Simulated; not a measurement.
# Pd2La2Sn4, a composed functional: a self-consistent calculation at fixed positions

Program: an electronic-structure code (development build), plane waves with its own PAW datasets. The cell is a known structure type with other elements put in, at an estimated volume. It was generated, and needn't be a real material.

## Input

Lengths are in Å, energies in eV and positions fractional. Keys for the starting density, mixing and convergence are left out.

```yaml
crystal:
  lattice:
    - [4.66017112, 0.0, 0.0]
    - [2.33008606, -5.39729423, 0.0]
    - [0.0, 0.0, -7.49984279]
  atoms:
    - { symbol: Pd, position: [0.70764, 0.58472, 0.75] }
    - { symbol: Pd, position: [0.29236, 0.41528, 0.25] }
    - { symbol: La, position: [0.42454, 0.15092, 0.75] }
    - { symbol: La, position: [0.57546, 0.84908, 0.25] }
    - { symbol: Sn, position: [0.13949, 0.72102, 0.94872] }
    - { symbol: Sn, position: [0.86051, 0.27898, 0.44872] }
    - { symbol: Sn, position: [0.86051, 0.27898, 0.05128] }
    - { symbol: Sn, position: [0.13949, 0.72102, 0.55128] }
kpoints:
  mp_grid: { grid: [4, 4, 3], shift: [0.0, 0.5, 0.5] }
magnetization:
  spin_polarized: false
scf:
  occupations: { method: gaussian, width: 0.0176 }
  lower_state_search: "off"
hamiltonian:
  pseudopotentials: { kind: paw }
  xc:
    exchange: { pbe: { weight: 1.0, kappa: 1.275, mu: 0.26 } }
    correlation: lda
basis:
  ecutwfc: 420
```

## Result

- Free energy: -51351.5742 eV per cell, -6418.9468 eV per atom (its zero depends on the PAW datasets)
- Energy extrapolated to zero smearing: -51351.5735 eV per cell
- Valence electrons: 114
- k-points at the start of the run: 12
- Spin: not polarised

Electrons near each atom are the smooth valence density's integral over a sphere (radii in Å: Pd 1.40, La 1.40, Sn 1.40). The spheres may overlap, only waves up to 11 Å⁻¹ are summed, and the values aren't ionic charges.

| Atom | Electrons |
|---|---|
| Pd 1 | 17.41 |
| Pd 2 | 17.41 |
| La 3 | 8.29 |
| La 4 | 8.29 |
| Sn 5 | 12.39 |
| Sn 6 | 12.39 |
| Sn 7 | 12.39 |
| Sn 8 | 12.39 |

Long-wave Fourier components of the smooth valence density, as its integral over the cell times exp(-iG·r), in electrons:

| h k l | d, Å | Re | Im |
|---|---|---|---|
| 0 1 0 | 5.397 | -26.3 | 0.00 |
| 0 1 1 | 4.381 | -17.3 | 0.00 |
| 0 1 -1 | 4.381 | 17.3 | 0.00 |
| 1 0 0 | 4.279 | 7.80 | 0.00 |
| 1 1 0 | 4.279 | 7.80 | 0.00 |
| 0 0 2 | 3.750 | -7.20 | 0.00 |
| 1 0 1 | 3.716 | -11.8 | 0.00 |
| 1 0 -1 | 3.716 | 11.8 | 0.00 |
| 1 1 1 | 3.716 | 11.8 | 0.00 |
| 1 1 -1 | 3.716 | -11.8 | 0.00 |
| 0 1 2 | 3.080 | 11.0 | 0.00 |
| 0 1 -2 | 3.080 | 11.0 | 0.00 |
| 1 2 0 | 2.848 | -12.3 | 0.00 |
| 1 -1 0 | 2.848 | -12.3 | 0.00 |

This state isn't known to be the ground state.
